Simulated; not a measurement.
# Pr3Os2O10, r2SCAN: a self-consistent calculation at fixed positions

Program: an electronic-structure code (development build), plane waves with its own PAW datasets. The cell is a known structure type with other elements put in, at an estimated volume. It was generated, and needn't be a real material.

## Input

Lengths are in Å, energies in eV and positions fractional. Keys for the starting density, mixing and convergence are left out.

```yaml
crystal:
  lattice:
    - [3.914681, 3.940412, 0.0]
    - [3.914681, -3.940412, 0.0]
    - [2.996198, 0.0, -6.208997]
  atoms:
    - { symbol: Pr, position: [0.5, 0.5, 0.0] }
    - { symbol: Pr, position: [0.24319, 0.75681, 0.5] }
    - { symbol: Pr, position: [0.75681, 0.24319, 0.5] }
    - { symbol: Os, position: [0.13397, 0.13397, 0.82162] }
    - { symbol: Os, position: [0.86603, 0.86603, 0.17838] }
    - { symbol: O, position: [0.86059, 0.86059, 0.8941] }
    - { symbol: O, position: [0.13941, 0.13941, 0.1059] }
    - { symbol: O, position: [0.37728, 0.90258, 0.78779] }
    - { symbol: O, position: [0.09742, 0.62272, 0.21221] }
    - { symbol: O, position: [0.62272, 0.09742, 0.21221] }
    - { symbol: O, position: [0.90258, 0.37728, 0.78779] }
    - { symbol: O, position: [0.40242, 0.40242, 0.71862] }
    - { symbol: O, position: [0.59758, 0.59758, 0.28138] }
    - { symbol: O, position: [0.17857, 0.17857, 0.52311] }
    - { symbol: O, position: [0.82143, 0.82143, 0.47689] }
kpoints:
  mp_grid: { grid: [4, 4, 3], shift: [0.0, 0.0, 0.0] }
magnetization:
  spin_polarized: false
scf:
  occupations: { method: fermi_dirac }
  lower_state_search: standard
hamiltonian:
  pseudopotentials: { kind: paw }
  xc: r2scan
basis:
  ecutwfc: 500
```

## Result

- Free energy: -49334.5640 eV per cell, -3288.9709 eV per atom (its zero depends on the PAW datasets)
- Energy extrapolated to zero smearing: -49334.0432 eV per cell
- Valence electrons: 131
- k-points at the start of the run: 17
- Spin: not polarised

Electrons near each atom are the smooth valence density's integral over a sphere (radii in Å: Pr 1.40, Os 1.40, O 0.95). The spheres may overlap, only waves up to 11 Å⁻¹ are summed, and the values aren't ionic charges.

| Atom | Electrons |
|---|---|
| Pr 1 | 10.24 |
| Pr 2 | 10.26 |
| Pr 3 | 10.26 |
| Os 4 | 16.08 |
| Os 5 | 16.08 |
| O 6 | 5.76 |
| O 7 | 5.76 |
| O 8 | 5.75 |
| O 9 | 5.75 |
| O 10 | 5.75 |
| O 11 | 5.75 |
| O 12 | 5.82 |
| O 13 | 5.82 |
| O 14 | 5.76 |
| O 15 | 5.76 |

Long-wave Fourier components of the smooth valence density, as its integral over the cell times exp(-iG·r), in electrons:

| h k l | d, Å | Re | Im |
|---|---|---|---|
| 0 0 1 | 6.209 | 2.42 | 0.00 |
| 0 1 0 | 5.255 | 12.5 | 0.00 |
| 1 0 0 | 5.255 | 12.5 | 0.00 |
| 0 1 1 | 4.862 | 20.6 | 0.00 |
| 1 0 1 | 4.862 | 20.6 | 0.00 |
| 1 -1 0 | 3.940 | 25.0 | 0.00 |
| 1 1 1 | 3.873 | 19.5 | 0.00 |
| 1 1 0 | 3.526 | 9.86 | 0.00 |
| 0 1 -1 | 3.492 | -15.7 | 0.00 |
| 1 0 -1 | 3.492 | -15.7 | 0.00 |
| 1 -1 1 | 3.327 | 19.0 | 0.00 |
| 1 -1 -1 | 3.327 | 19.0 | 0.00 |
| 0 1 2 | 3.158 | -1.46 | 0.00 |
| 1 0 2 | 3.158 | -1.46 | 0.00 |

This state isn't known to be the ground state.
